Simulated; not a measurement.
# B8Os6Sc2, a composed functional: a self-consistent calculation at fixed positions

Program: an electronic-structure code (development build), plane waves with its own PAW datasets. The cell is a slab in vacuum. It was generated, and needn't be a real material.

## Input

Lengths are in Å, energies in eV and positions fractional. Keys for the starting density, mixing and convergence are left out.

```yaml
crystal:
  lattice:
    - [9.825824, 0.0, 0.0]
    - [-0.015144, 2.954053, 0.0]
    - [0.0, 0.0, 18.903574]
  atoms:
    - { symbol: B, position: [0.745532, 0.070243, 0.270522] }
    - { symbol: B, position: [0.240169, 0.577559, 0.136175] }
    - { symbol: Os, position: [0.391749, 0.525089, 0.240205] }
    - { symbol: Os, position: [0.889833, 0.03051, 0.170292] }
    - { symbol: Os, position: [0.612871, 0.070042, 0.173249] }
    - { symbol: Os, position: [0.115109, 0.491118, 0.238671] }
    - { symbol: B, position: [0.747066, 0.636829, 0.124392] }
    - { symbol: B, position: [0.232383, 0.09074, 0.283363] }
    - { symbol: Sc, position: [0.998974, 0.573596, 0.041435] }
    - { symbol: Sc, position: [0.511895, 0.51881, 0.041467] }
    - { symbol: B, position: [0.883061, 0.619289, 0.267665] }
    - { symbol: B, position: [0.387745, 0.124339, 0.148609] }
    - { symbol: B, position: [0.118695, 0.068109, 0.138162] }
    - { symbol: B, position: [0.598402, 0.585823, 0.258749] }
    - { symbol: Os, position: [0.750433, 0.046192, 0.043888] }
    - { symbol: Os, position: [0.258471, 0.073061, 0.055245] }
kpoints:
  mp_grid: { grid: [2, 6, 1], shift: [0.5, 0.0, 0.0] }
magnetization:
  spin_polarized: false
scf:
  occupations: { method: fermi_dirac, width: 0.0127 }
  lower_state_search: "off"
hamiltonian:
  pseudopotentials: { kind: paw }
  xc: { exchange: r2scan, correlation: pbe }
basis:
  ecutwfc: 500
```

## Result

- Free energy: -73898.6380 eV per cell, -4618.6649 eV per atom (its zero depends on the PAW datasets)
- Energy extrapolated to zero smearing: -73898.6326 eV per cell
- Valence electrons: 142
- k-points at the start of the run: 6
- Spin: not polarised

Electrons near each atom are the smooth valence density's integral over a sphere (radii in Å: B 1.15, Os 1.40, Sc 1.40). The spheres may overlap, only waves up to 11 Å⁻¹ are summed, and the values aren't ionic charges.

| Atom | Electrons |
|---|---|
| B 1 | 2.71 |
| B 2 | 3.28 |
| Os 3 | 15.11 |
| Os 4 | 15.17 |
| Os 5 | 15.33 |
| Os 6 | 15.21 |
| B 7 | 3.69 |
| B 8 | 3.19 |
| Sc 9 | 9.56 |
| Sc 10 | 9.61 |
| B 11 | 2.63 |
| B 12 | 3.06 |
| B 13 | 3.14 |
| B 14 | 2.96 |
| Os 15 | 15.11 |
| Os 16 | 15.19 |

Long-wave Fourier components of the smooth valence density, as its integral over the cell times exp(-iG·r), in electrons:

| h k l | d, Å | Re | Im |
|---|---|---|---|
| 0 0 1 | 18.904 | 73.9 | -94.9 |
| 1 0 0 | 9.826 | -0.91 | 0.65 |
| 0 0 2 | 9.452 | -16.5 | -64.7 |
| 1 0 1 | 8.718 | -2.94 | 7.40 |
| 1 0 -1 | 8.718 | 2.19 | 6.11 |
| 1 0 2 | 6.812 | 8.54 | 7.93 |
| 1 0 -2 | 6.812 | -7.75 | 7.65 |
| 0 0 3 | 6.301 | -8.13 | -1.98 |
| 1 0 3 | 5.304 | 9.77 | -8.25 |
| 1 0 -3 | 5.304 | -10.2 | -6.55 |
| 2 0 0 | 4.913 | -7.29 | -0.86 |
| 2 0 1 | 4.755 | -8.51 | 1.27 |
| 2 0 -1 | 4.755 | -6.74 | -1.40 |
| 0 0 4 | 4.726 | 30.0 | -10.3 |

This state isn't known to be the ground state.
